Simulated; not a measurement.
# O7InW2NRb, r2SCAN: a self-consistent calculation at fixed positions

Program: an electronic-structure code (development build), plane waves with its own PAW datasets. The cell is a crystal's, with a point defect. It was generated, and needn't be a real material.

## Input

Lengths are in Å, energies in eV and positions fractional. Keys for the starting density, mixing and convergence are left out.

```yaml
crystal:
  lattice:
    - [6.199386, -0.234548, -0.168527]
    - [-3.302818, 5.114663, 0.054894]
    - [-0.219258, -0.044122, 7.639691]
  atoms:
    - { symbol: O, position: [0.3125, 0.661718, 0.489169] }
    - { symbol: O, position: [0.663784, 0.341128, 0.471148] }
    - { symbol: In, position: [0.991289, 0.033705, 0.990755] }
    - { symbol: W, position: [0.326752, 0.680386, 0.2546] }
    - { symbol: W, position: [0.644197, 0.321369, 0.750817] }
    - { symbol: "N", position: [0.165097, 0.857485, 0.187826] }
    - { symbol: O, position: [0.161868, 0.31147, 0.181999] }
    - { symbol: O, position: [0.70785, 0.885331, 0.213401] }
    - { symbol: O, position: [0.845823, 0.14909, 0.806065] }
    - { symbol: O, position: [0.283353, 0.125838, 0.798243] }
    - { symbol: O, position: [0.840471, 0.669711, 0.794212] }
    - { symbol: Rb, position: [0.994279, 0.980381, 0.491063] }
kpoints:
  mp_grid: { grid: [4, 4, 3], shift: [0.5, 0.5, 0.5] }
magnetization:
  spin_polarized: false
scf:
  occupations: { method: fermi_dirac }
  lower_state_search: "off"
hamiltonian:
  pseudopotentials: { kind: paw }
  xc: r2scan
total_charge: -2
basis:
  ecutwfc: 500
```

## Result

- Free energy: -34037.4026 eV per cell, -2836.4502 eV per atom (its zero depends on the PAW datasets)
- Energy extrapolated to zero smearing: -34037.3219 eV per cell
- Valence electrons: 99
- k-points at the start of the run: 24
- Spin: not polarised

Electrons near each atom are the smooth valence density's integral over a sphere (radii in Å: O 0.95, In 1.40, W 1.40, N 1.02, Rb 1.40). The spheres may overlap, only waves up to 11 Å⁻¹ are summed, and the values aren't ionic charges.

| Atom | Electrons |
|---|---|
| O 1 | 5.71 |
| O 2 | 5.48 |
| In 3 | 11.71 |
| W 4 | 13.18 |
| W 5 | 13.00 |
| N 6 | 4.83 |
| O 7 | 5.77 |
| O 8 | 5.68 |
| O 9 | 5.72 |
| O 10 | 5.74 |
| O 11 | 5.80 |
| Rb 12 | 7.55 |

Long-wave Fourier components of the smooth valence density, as its integral over the cell times exp(-iG·r), in electrons:

| h k l | d, Å | Re | Im |
|---|---|---|---|
| 0 0 1 | 7.630 | 2.74 | -0.16 |
| 1 -1 0 | 5.447 | 7.66 | 1.40 |
| 1 0 0 | 5.075 | 9.13 | 0.01 |
| 0 1 0 | 4.986 | 10.9 | -2.84 |
| 1 -1 -1 | 4.524 | -13.9 | 1.37 |
| 1 -1 1 | 4.348 | 35.5 | 5.97 |
| 1 0 -1 | 4.335 | 33.4 | -0.69 |
| 0 1 -1 | 4.202 | -10.4 | -4.62 |
| 0 1 1 | 4.146 | 33.6 | -3.98 |
| 1 0 1 | 4.124 | -9.71 | 0.74 |
| 0 0 2 | 3.815 | -17.1 | 4.56 |
| 1 -1 -2 | 3.188 | 5.27 | 2.23 |
| 1 0 -2 | 3.132 | 16.8 | -0.89 |
| 2 -1 0 | 3.089 | 27.3 | 5.62 |

This state isn't known to be the ground state.
